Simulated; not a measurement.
# V2Rb2Br6, r2SCAN: a self-consistent calculation at fixed positions

Program: an electronic-structure code (development build), plane waves with its own PAW datasets. The cell matches entry 1530069 of the Crystallography Open Database, at 1.005 times its volume per atom.

## Input

Lengths are in Å, energies in eV and positions fractional. Keys for the starting density, mixing and convergence are left out.

```yaml
crystal:
  lattice:
    - [7.419878, 0.0, 0.0]
    - [-3.709939, 6.425806, 0.0]
    - [0.0, 0.0, 6.290069]
  atoms:
    - { symbol: V, position: [0.0, 0.0, 0.0] }
    - { symbol: V, position: [0.0, 0.0, 0.5] }
    - { symbol: Rb, position: [0.3333, 0.6667, 0.75] }
    - { symbol: Rb, position: [0.6666, 0.3333, 0.25] }
    - { symbol: Br, position: [0.1666, 0.3332, 0.25] }
    - { symbol: Br, position: [0.8334, 0.1666, 0.75] }
    - { symbol: Br, position: [0.6668, 0.8334, 0.25] }
    - { symbol: Br, position: [0.8334, 0.6668, 0.75] }
    - { symbol: Br, position: [0.1666, 0.8334, 0.25] }
    - { symbol: Br, position: [0.3332, 0.1666, 0.75] }
kpoints:
  mp_grid: { grid: [3, 3, 3], shift: [0.0, 0.0, 0.0] }
magnetization:
  spin_polarized: false
scf:
  occupations: { method: gaussian, width: 0.0324 }
  lower_state_search: "off"
hamiltonian:
  pseudopotentials: { kind: paw }
  xc: r2scan
basis:
  ecutwfc: 500
```

## Result

- Free energy: -29158.8451 eV per cell, -2915.8845 eV per atom (its zero depends on the PAW datasets)
- Energy extrapolated to zero smearing: -29158.8334 eV per cell
- Valence electrons: 86
- k-points at the start of the run: 8
- Spin: not polarised

Electrons near each atom are the smooth valence density's integral over a sphere (radii in Å: V 1.40, Rb 1.40, Br 1.40). The spheres may overlap, only waves up to 11 Å⁻¹ are summed, and the values aren't ionic charges.

| Atom | Electrons |
|---|---|
| V 1 | 11.86 |
| V 2 | 11.86 |
| Rb 3 | 7.43 |
| Rb 4 | 7.43 |
| Br 5 | 6.14 |
| Br 6 | 6.14 |
| Br 7 | 6.14 |
| Br 8 | 6.14 |
| Br 9 | 6.14 |
| Br 10 | 6.14 |

Long-wave Fourier components of the smooth valence density, as its integral over the cell times exp(-iG·r), in electrons:

| h k l | d, Å | Re | Im |
|---|---|---|---|
| 0 1 0 | 6.426 | 21.6 | 0.00 |
| 1 0 0 | 6.426 | 21.6 | 0.00 |
| 1 -1 0 | 6.426 | 21.6 | 0.00 |
| 0 1 1 | 4.495 | -2.21 | 0.00 |
| 0 1 -1 | 4.495 | 2.21 | 0.00 |
| 1 0 1 | 4.495 | 2.21 | 0.00 |
| 1 0 -1 | 4.495 | -2.21 | 0.00 |
| 1 -1 1 | 4.495 | -2.21 | 0.00 |
| 1 -1 -1 | 4.495 | 2.21 | 0.00 |
| 1 1 0 | 3.710 | 21.3 | 0.00 |
| 1 -2 0 | 3.710 | 21.3 | 0.00 |
| 2 -1 0 | 3.710 | 21.3 | 0.01 |
| 0 2 0 | 3.213 | 3.21 | 0.00 |
| 2 0 0 | 3.213 | 3.22 | 0.00 |

This state isn't known to be the ground state.
